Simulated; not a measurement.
# TaSb, r2SCAN with spin-orbit coupling: a self-consistent calculation at fixed positions

Program: an electronic-structure code (development build), plane waves with its own PAW datasets. The cell is a known structure type with other elements put in, at an estimated volume. It was generated, and needn't be a real material.

## Input

Lengths are in Å, energies in eV and positions fractional. Keys for the starting density, mixing and convergence are left out.

```yaml
crystal:
  lattice:
    - [0.0, 3.017606, 3.017606]
    - [3.017606, 0.0, 3.017606]
    - [3.017606, 3.017606, 0.0]
  atoms:
    - { symbol: Ta, position: [0.0, 0.0, 0.0] }
    - { symbol: Sb, position: [0.5, 0.5, 0.5] }
kpoints:
  mp_grid: { grid: [5, 5, 5], shift: [0.0, 0.0, 0.0] }
magnetization:
  noncollinear: true
  spin_orbit: true
scf:
  occupations: { method: fermi_dirac, width: 0.0102 }
hamiltonian:
  pseudopotentials: { kind: paw_fr }
  xc: r2scan
basis:
  ecutwfc: 500
```

## Result

- Free energy: -16406.8675 eV per cell, -8203.4337 eV per atom (its zero depends on the PAW datasets)
- Energy extrapolated to zero smearing: -16406.8661 eV per cell
- Valence electrons: 28
- k-points at the start of the run: 10
- Spin: spinor wavefunctions, with every site's spin moment under 0.01 μB

Electrons near each atom are the smooth valence density's integral over a sphere (radii in Å: Ta 1.40, Sb 1.40). The spheres may overlap, only waves up to 11 Å⁻¹ are summed, and the values aren't ionic charges.

| Atom | Electrons |
|---|---|
| Ta 1 | 10.79 |
| Sb 2 | 13.18 |

Long-wave Fourier components of the smooth valence density, as its integral over the cell times exp(-iG·r), in electrons:

| h k l | d, Å | Re | Im |
|---|---|---|---|
| 0 1 0 | 3.484 | -2.40 | 0.00 |
| 1 0 0 | 3.484 | -2.40 | 0.00 |
| 0 0 1 | 3.484 | -2.40 | 0.00 |
| 1 1 1 | 3.484 | -2.40 | 0.00 |
| 0 1 1 | 3.018 | 15.4 | 0.00 |
| 1 0 1 | 3.018 | 15.4 | 0.00 |
| 1 1 0 | 3.018 | 15.4 | 0.00 |
| 1 -1 0 | 2.134 | 10.2 | 0.00 |
| 0 1 -1 | 2.134 | 10.2 | 0.00 |
| 1 0 -1 | 2.134 | 10.2 | 0.00 |
| 1 2 1 | 2.134 | 10.2 | 0.00 |
| 2 1 1 | 2.134 | 10.2 | 0.00 |
| 1 1 2 | 2.134 | 10.2 | 0.00 |
| 1 -1 1 | 1.820 | -2.28 | 0.00 |

A later search on this cell and these settings reached a lower state, so the state above isn't the ground state.
